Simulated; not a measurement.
# DySr2, a composed functional: a self-consistent calculation at fixed positions

Program: an electronic-structure code (development build), plane waves with its own PAW datasets. The system is an isolated atom, molecule or cluster in a periodic box.

## Input

Lengths are in Å, energies in eV and positions fractional. Keys for the starting density, mixing and convergence are left out.

```yaml
crystal:
  lattice:
    - [11.723283, 0.0, 0.0]
    - [0.0, 13.54826, 0.0]
    - [0.0, 0.0, 12.759898]
  atoms:
    - { symbol: Dy, position: [0.579912074, 0.431502607, 0.412647481], spin: 5 }
    - { symbol: Sr, position: [0.423515558, 0.636498727, 0.385959954] }
    - { symbol: Sr, position: [0.420087926, 0.363501273, 0.614040046] }
kpoints:
  mp_grid: { grid: [1, 1, 1], shift: [0.0, 0.0, 0.0] }
magnetization:
  spin_polarized: true
scf:
  occupations: { method: fermi_dirac }
hamiltonian:
  pseudopotentials: { kind: paw }
  xc: { exchange: pbe, correlation: pbe }
basis:
  ecutwfc: 420
```

## Result

- Free energy: -17688.3393 eV per cell, -5896.1131 eV per atom (its zero depends on the PAW datasets)
- Energy extrapolated to zero smearing: -17688.1996 eV per cell
- Valence electrons: 40
- k-points at the start of the run: 1
- Spin: collinear
- Total spin moment of the cell: about 5.4 μB

Electrons near each atom are the smooth valence density's integral over a sphere (radii in Å: Dy 1.40, Sr 1.40). The spheres may overlap, only waves up to 11 Å⁻¹ are summed, and the values aren't ionic charges. The spin moments are the program's own, from other spheres that don't overlap.

| Atom | Electrons | Spin moment, μB |
|---|---|---|
| Dy 1 | 17.79 | 4.57 |
| Sr 2 | 7.95 | 0.08 |
| Sr 3 | 7.95 | 0.09 |

Long-wave Fourier components of the smooth valence density, as its integral over the cell times exp(-iG·r), in electrons:

| h k l | d, Å | Re | Im |
|---|---|---|---|
| 0 1 0 | 13.548 | -30.0 | -8.06 |
| 0 0 1 | 12.760 | -30.6 | -10.0 |
| 1 0 0 | 11.723 | -33.2 | 0.47 |
| 0 1 1 | 9.289 | 28.1 | 15.6 |
| 0 1 -1 | 9.289 | 18.7 | -2.19 |
| 1 1 0 | 8.865 | 28.6 | 4.08 |
| 1 -1 0 | 8.865 | 21.5 | -9.41 |
| 1 0 1 | 8.633 | 30.3 | 7.17 |
| 1 0 -1 | 8.633 | 20.9 | -9.92 |
| 1 1 1 | 7.280 | -30.5 | -16.1 |
| 1 1 -1 | 7.280 | -14.7 | 10.4 |
| 1 -1 1 | 7.280 | -17.0 | 6.51 |
| 1 -1 -1 | 7.280 | -16.3 | 10.3 |
| 0 2 0 | 6.774 | 9.47 | 13.4 |

This state isn't known to be the ground state.
